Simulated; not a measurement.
# F6LuCs2Ca, LDA: a self-consistent calculation at fixed positions

Program: an electronic-structure code (development build), plane waves with its own PAW datasets. The cell is a known structure type with other elements put in, then strained and with its atoms displaced. It was generated, and needn't be a real material.

## Input

Lengths are in Å, energies in eV and positions fractional. Keys for the starting density, mixing and convergence are left out.

```yaml
crystal:
  lattice:
    - [-0.001548, 4.589751, 4.317081]
    - [4.561054, 0.061943, 4.25359]
    - [4.636411, 4.601617, -0.013414]
  atoms:
    - { symbol: F, position: [0.718822, 0.278565, 0.241354] }
    - { symbol: F, position: [0.244209, 0.727288, 0.271297] }
    - { symbol: F, position: [0.233274, 0.764152, 0.776005] }
    - { symbol: F, position: [0.740149, 0.229643, 0.794495] }
    - { symbol: F, position: [0.249162, 0.265863, 0.755479] }
    - { symbol: F, position: [0.772955, 0.711885, 0.265024] }
    - { symbol: Lu, position: [0.986541, 0.021638, 0.990752] }
    - { symbol: Cs, position: [0.242903, 0.239293, 0.222979] }
    - { symbol: Cs, position: [0.713238, 0.772568, 0.770955] }
    - { symbol: Ca, position: [0.510246, 0.5312, 0.472466] }
kpoints:
  mp_grid: { grid: [4, 4, 4], shift: [0.0, 0.0, 0.0] }
magnetization:
  spin_polarized: false
scf:
  occupations: { method: tetrahedron }
  lower_state_search: "off"
hamiltonian:
  pseudopotentials: { kind: paw }
  xc: lda
basis:
  ecutwfc: 420
```

## Result

- Free energy: -32052.9724 eV per cell, -3205.2972 eV per atom (its zero depends on the PAW datasets)
- Valence electrons: 95
- k-points at the start of the run: 36
- Spin: not polarised

Electrons near each atom are the smooth valence density's integral over a sphere (radii in Å: F 0.96, Lu 1.40, Cs 1.40, Ca 1.40). The spheres may overlap, only waves up to 11 Å⁻¹ are summed, and the values aren't ionic charges.

| Atom | Electrons |
|---|---|
| F 1 | 6.68 |
| F 2 | 6.68 |
| F 3 | 6.68 |
| F 4 | 6.71 |
| F 5 | 6.69 |
| F 6 | 6.74 |
| Lu 7 | 23.07 |
| Cs 8 | 6.69 |
| Cs 9 | 6.69 |
| Ca 10 | 8.91 |

Long-wave Fourier components of the smooth valence density, as its integral over the cell times exp(-iG·r), in electrons:

| h k l | d, Å | Re | Im |
|---|---|---|---|
| 0 0 1 | 5.208 | 17.4 | -0.37 |
| 1 0 0 | 5.195 | 12.6 | 1.94 |
| 1 1 1 | 5.188 | 13.1 | 0.51 |
| 0 1 0 | 5.095 | 11.8 | -1.50 |
| 0 1 1 | 4.598 | 30.3 | -0.02 |
| 1 0 1 | 4.564 | 29.6 | 3.59 |
| 1 1 0 | 4.291 | 29.4 | -1.36 |
| 1 1 2 | 3.266 | 19.6 | 4.78 |
| 1 -1 0 | 3.213 | 18.6 | 2.12 |
| 1 0 -1 | 3.165 | 18.3 | 0.44 |
| 2 1 1 | 3.144 | 18.3 | 4.84 |
| 1 2 1 | 3.111 | 18.3 | -0.26 |
| 0 1 -1 | 3.109 | 18.6 | -12.0 |
| 0 1 2 | 2.776 | 10.1 | -1.20 |

This state isn't known to be the ground state.
